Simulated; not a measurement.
# Be2Li2P2, r2SCAN: a self-consistent calculation at fixed positions

Program: an electronic-structure code (development build), plane waves with its own PAW datasets. The cell is a slab in vacuum. It was generated, and needn't be a real material.

## Input

Lengths are in Å, energies in eV and positions fractional. Keys for the starting density, mixing and convergence are left out.

```yaml
crystal:
  lattice:
    - [3.327661, 0.0, 0.0]
    - [-0.126758, 3.635446, 0.0]
    - [0.0, 0.0, 22.21291281]
  atoms:
    - { symbol: Be, position: [0.016714, 0.99549, 0.4480188] }
    - { symbol: Be, position: [0.480189, 0.511282, 0.44374728] }
    - { symbol: Li, position: [0.453772, 0.059696, 0.6173397] }
    - { symbol: Li, position: [0.980985, 0.532417, 0.52893416] }
    - { symbol: P, position: [0.487404, 0.008373, 0.49813997] }
    - { symbol: P, position: [0.006113, 0.508107, 0.38266031] }
kpoints:
  mp_grid: { grid: [5, 5, 1], shift: [0.0, 0.5, 0.0] }
magnetization:
  spin_polarized: false
scf:
  occupations: { method: fermi_dirac }
  lower_state_search: "off"
hamiltonian:
  pseudopotentials: { kind: paw }
  xc: r2scan
efield:
  axis: 3
  dipole_correction: true
basis:
  ecutwfc: 500
```

## Result

- Free energy: -2115.7522 eV per cell, -352.6254 eV per atom (its zero depends on the PAW datasets)
- Energy extrapolated to zero smearing: -2115.7081 eV per cell
- Valence electrons: 20
- k-points at the start of the run: 13
- Spin: not polarised

Electrons near each atom are the smooth valence density's integral over a sphere (radii in Å: Be 1.31, Li 1.40, P 1.39). The spheres may overlap, only waves up to 11 Å⁻¹ are summed, and the values aren't ionic charges.

| Atom | Electrons |
|---|---|
| Be 1 | 2.62 |
| Be 2 | 2.48 |
| Li 3 | 2.39 |
| Li 4 | 2.93 |
| P 5 | 5.03 |
| P 6 | 4.44 |

Long-wave Fourier components of the smooth valence density, as its integral over the cell times exp(-iG·r), in electrons:

| h k l | d, Å | Re | Im |
|---|---|---|---|
| 0 0 1 | 22.213 | -17.3 | -2.19 |
| 0 0 2 | 11.107 | 10.8 | 3.27 |
| 0 0 3 | 7.404 | -4.18 | -2.85 |
| 0 0 4 | 5.553 | 0.26 | 1.47 |
| 0 0 5 | 4.443 | 0.21 | -0.11 |
| 0 0 6 | 3.702 | 1.42 | -0.61 |
| 0 1 0 | 3.635 | -0.08 | -0.19 |
| 0 1 1 | 3.588 | 0.35 | 2.52 |
| 0 1 -1 | 3.588 | -0.64 | -2.41 |
| 0 1 2 | 3.455 | -0.09 | -3.09 |
| 0 1 -2 | 3.455 | 1.31 | 3.62 |
| 1 0 0 | 3.326 | 0.07 | -0.76 |
| 1 0 1 | 3.289 | 0.25 | -1.67 |
| 1 0 -1 | 3.289 | -0.14 | 2.84 |

This state isn't known to be the ground state.
